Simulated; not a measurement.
# Zr3S4, r2SCAN: a self-consistent calculation at fixed positions

Program: an electronic-structure code (development build), plane waves with its own PAW datasets. The cell is a crystal's, with a point defect. It was generated, and needn't be a real material. It carries a charge of -1 e.

## Input

Lengths are in Å, energies in eV and positions fractional. Keys for the starting density, mixing and convergence are left out.

```yaml
crystal:
  lattice:
    - [-2.644165, -0.010447, 2.647749]
    - [2.63212, -5.314809, 2.656599]
    - [2.647424, 5.309218, 2.630113]
  atoms:
    - { symbol: Zr, position: [0.954737, 0.004491, 0.998686] }
    - { symbol: Zr, position: [0.534483, 0.999068, 0.512204] }
    - { symbol: Zr, position: [0.555346, 0.47246, 0.989747] }
    - { symbol: S, position: [0.011609, 0.237091, 0.770462] }
    - { symbol: S, position: [0.970798, 0.745255, 0.235685] }
    - { symbol: S, position: [0.523826, 0.278488, 0.253904] }
    - { symbol: S, position: [0.406833, 0.749936, 0.741316] }
kpoints:
  mp_grid: { grid: [5, 3, 3], shift: [0.0, 0.0, 0.5] }
magnetization:
  spin_polarized: false
scf:
  occupations: { method: fermi_dirac, width: 0.0331 }
  lower_state_search: "off"
hamiltonian:
  pseudopotentials: { kind: paw }
  xc: r2scan
total_charge: -1
basis:
  ecutwfc: 500
```

## Result

- Free energy: -16208.9338 eV per cell, -2315.5620 eV per atom (its zero depends on the PAW datasets)
- Energy extrapolated to zero smearing: -16208.9276 eV per cell
- Valence electrons: 61
- k-points at the start of the run: 23
- Spin: not polarised

Electrons near each atom are the smooth valence density's integral over a sphere (radii in Å: Zr 1.40, S 1.32). The spheres may overlap, only waves up to 11 Å⁻¹ are summed, and the values aren't ionic charges.

| Atom | Electrons |
|---|---|
| Zr 1 | 10.18 |
| Zr 2 | 10.06 |
| Zr 3 | 10.23 |
| S 4 | 5.76 |
| S 5 | 5.60 |
| S 6 | 5.52 |
| S 7 | 5.49 |

Long-wave Fourier components of the smooth valence density, as the integral over the cell of the density times exp(-iG·r), in electrons:

| h k l | d, Å | Re | Im |
|---|---|---|---|
| 0 1 0 | 6.116 | 9.28 | -1.85 |
| 0 0 1 | 6.107 | 10.5 | 1.47 |
| 0 1 -1 | 5.312 | -8.93 | -3.82 |
| 1 0 0 | 3.742 | -6.40 | 5.24 |
| 0 1 1 | 3.736 | -7.00 | -0.56 |
| 0 2 -1 | 3.202 | 4.35 | 0.86 |
| 0 1 -2 | 3.198 | 4.85 | 0.25 |
| 1 1 0 | 3.198 | 8.23 | 2.17 |
| 1 0 -1 | 3.194 | 4.55 | 3.07 |
| 1 0 1 | 3.188 | 9.69 | 2.41 |
| 1 -1 0 | 3.186 | 4.70 | -0.29 |
| 1 1 -1 | 3.067 | 7.28 | -2.09 |
| 0 2 0 | 3.058 | 6.93 | 2.21 |
| 0 0 2 | 3.054 | 7.11 | -0.05 |

This state isn't known to be the ground state.
